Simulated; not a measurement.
# LaPt3B, PBE: a self-consistent calculation at fixed positions

Program: an electronic-structure code (development build), plane waves with its own PAW datasets. The cell is a known structure type with other elements put in, then strained and with its atoms displaced. It was generated, and needn't be a real material.

## Input

Lengths are in Å, energies in eV and positions fractional. Keys for the starting density, mixing and convergence are left out.

```yaml
crystal:
  lattice:
    - [4.404275, 0.141062, 0.018345]
    - [0.141062, 4.440095, 0.005524]
    - [0.018345, 0.005524, 4.082824]
  atoms:
    - { symbol: La, position: [0.010996, 0.993995, 0.989277] }
    - { symbol: Pt, position: [0.991847, 0.492202, 0.504785] }
    - { symbol: Pt, position: [0.51366, 0.00807, 0.506096] }
    - { symbol: Pt, position: [0.490614, 0.479115, 0.980895] }
    - { symbol: B, position: [0.504158, 0.47036, 0.507758] }
kpoints:
  mp_grid: { grid: [4, 4, 5], shift: [0.0, 0.5, 0.0] }
magnetization:
  spin_polarized: false
scf:
  occupations: { method: fermi_dirac }
  lower_state_search: "off"
hamiltonian:
  pseudopotentials: { kind: paw }
  xc: pbe
basis:
  ecutwfc: 420
```

## Result

- Free energy: -43977.7666 eV per cell, -8795.5533 eV per atom (its zero depends on the PAW datasets)
- Energy extrapolated to zero smearing: -43977.7207 eV per cell
- Valence electrons: 68
- k-points at the start of the run: 40
- Spin: not polarised

Electrons near each atom are the smooth valence density's integral over a sphere (radii in Å: La 1.40, Pt 1.40, B 1.15). The spheres may overlap, only waves up to 11 Å⁻¹ are summed, and the values aren't ionic charges.

| Atom | Electrons |
|---|---|
| La 1 | 8.38 |
| Pt 2 | 17.17 |
| Pt 3 | 17.20 |
| Pt 4 | 17.34 |
| B 5 | 3.51 |

Long-wave Fourier components of the smooth valence density, as the integral over the cell of the density times exp(-iG·r), in electrons:

| h k l | d, Å | Re | Im |
|---|---|---|---|
| 0 1 0 | 4.433 | -9.37 | -3.40 |
| 1 0 0 | 4.397 | -9.46 | 0.69 |
| 0 0 1 | 4.083 | -9.43 | 3.08 |
| 1 1 0 | 3.227 | -5.66 | 2.73 |
| 1 -1 0 | 3.027 | -5.67 | -1.18 |
| 0 1 1 | 3.006 | -5.19 | -0.92 |
| 1 0 1 | 3.005 | -5.44 | -3.66 |
| 0 1 -1 | 3.000 | -5.61 | 1.11 |
| 1 0 -1 | 2.979 | -5.53 | -1.24 |
| 1 1 1 | 2.541 | 28.5 | 1.82 |
| 1 1 -1 | 2.522 | 28.7 | 0.38 |
| 1 -1 1 | 2.437 | 27.5 | -0.25 |
| 1 -1 -1 | 2.427 | 27.2 | -1.61 |
| 0 2 0 | 2.217 | 24.9 | 2.32 |

This state isn't known to be the ground state.
